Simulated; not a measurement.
# IAs4O6K, PBE: a self-consistent calculation at fixed positions

Program: an electronic-structure code (development build), plane waves with its own PAW datasets. The cell is disordered. It was generated, and needn't be a real material.

## Input

Lengths are in Å, energies in eV and positions fractional. Keys for the starting density, mixing and convergence are left out.

```yaml
crystal:
  lattice:
    - [6.001714, -0.742396, -0.035918]
    - [-0.824181, 6.508706, -0.090049]
    - [-0.020918, 0.199055, 6.176617]
  atoms:
    - { symbol: I, position: [0.457484, 0.762978, 0.293122] }
    - { symbol: As, position: [0.128952, 0.73342, 0.659891] }
    - { symbol: As, position: [0.326307, 0.206765, 0.679892] }
    - { symbol: As, position: [0.831219, 0.652199, 0.024594] }
    - { symbol: As, position: [0.624744, 0.975899, 0.871029] }
    - { symbol: O, position: [0.163611, 0.494233, 0.055461] }
    - { symbol: O, position: [0.445751, 0.592835, 0.852786] }
    - { symbol: O, position: [0.367705, 0.350527, 0.304421] }
    - { symbol: O, position: [0.691981, 0.640804, 0.609235] }
    - { symbol: O, position: [0.538098, 0.312997, 0.020094] }
    - { symbol: O, position: [0.19378, 0.929907, 0.03947] }
    - { symbol: K, position: [0.840027, 0.266021, 0.413302] }
kpoints:
  mp_grid: { grid: [3, 3, 3], shift: [0.5, 0.0, 0.0] }
magnetization:
  spin_polarized: false
scf:
  occupations: { method: fermi_dirac }
  lower_state_search: "off"
hamiltonian:
  pseudopotentials: { kind: paw }
  xc: pbe
basis:
  ecutwfc: 420
```

## Result

- Free energy: -31857.8502 eV per cell, -2654.8209 eV per atom (its zero depends on the PAW datasets)
- Energy extrapolated to zero smearing: -31857.6961 eV per cell
- Valence electrons: 122
- k-points at the start of the run: 14
- Spin: not polarised

Electrons near each atom are the smooth valence density's integral over a sphere (radii in Å: I 1.40, As 1.40, O 0.95, K 1.40). The spheres may overlap, only waves up to 11 Å⁻¹ are summed, and the values aren't ionic charges.

| Atom | Electrons |
|---|---|
| I 1 | 14.82 |
| As 2 | 13.46 |
| As 3 | 13.41 |
| As 4 | 13.46 |
| As 5 | 13.49 |
| O 6 | 5.26 |
| O 7 | 5.26 |
| O 8 | 5.25 |
| O 9 | 5.30 |
| O 10 | 5.27 |
| O 11 | 5.30 |
| K 12 | 7.81 |

Long-wave Fourier components of the smooth valence density, as the integral over the cell of the density times exp(-iG·r), in electrons:

| h k l | d, Å | Re | Im |
|---|---|---|---|
| 0 1 0 | 6.358 | -6.11 | 20.3 |
| 0 0 1 | 6.178 | 12.6 | 11.5 |
| 1 0 0 | 5.861 | -21.4 | -7.58 |
| 1 -1 0 | 4.961 | -2.10 | -5.66 |
| 0 1 1 | 4.467 | 0.23 | 17.9 |
| 0 1 -1 | 4.396 | -0.86 | -0.34 |
| 1 0 -1 | 4.271 | -6.69 | 7.60 |
| 1 0 1 | 4.233 | 1.32 | 12.6 |
| 1 -1 -1 | 3.906 | -12.3 | -6.51 |
| 1 1 0 | 3.862 | -12.2 | 4.95 |
| 1 -1 1 | 3.831 | 15.6 | -1.40 |
| 1 1 1 | 3.280 | -27.9 | -0.73 |
| 1 1 -1 | 3.269 | 5.33 | 18.2 |
| 0 2 0 | 3.179 | -24.2 | -8.39 |

This state isn't known to be the ground state.
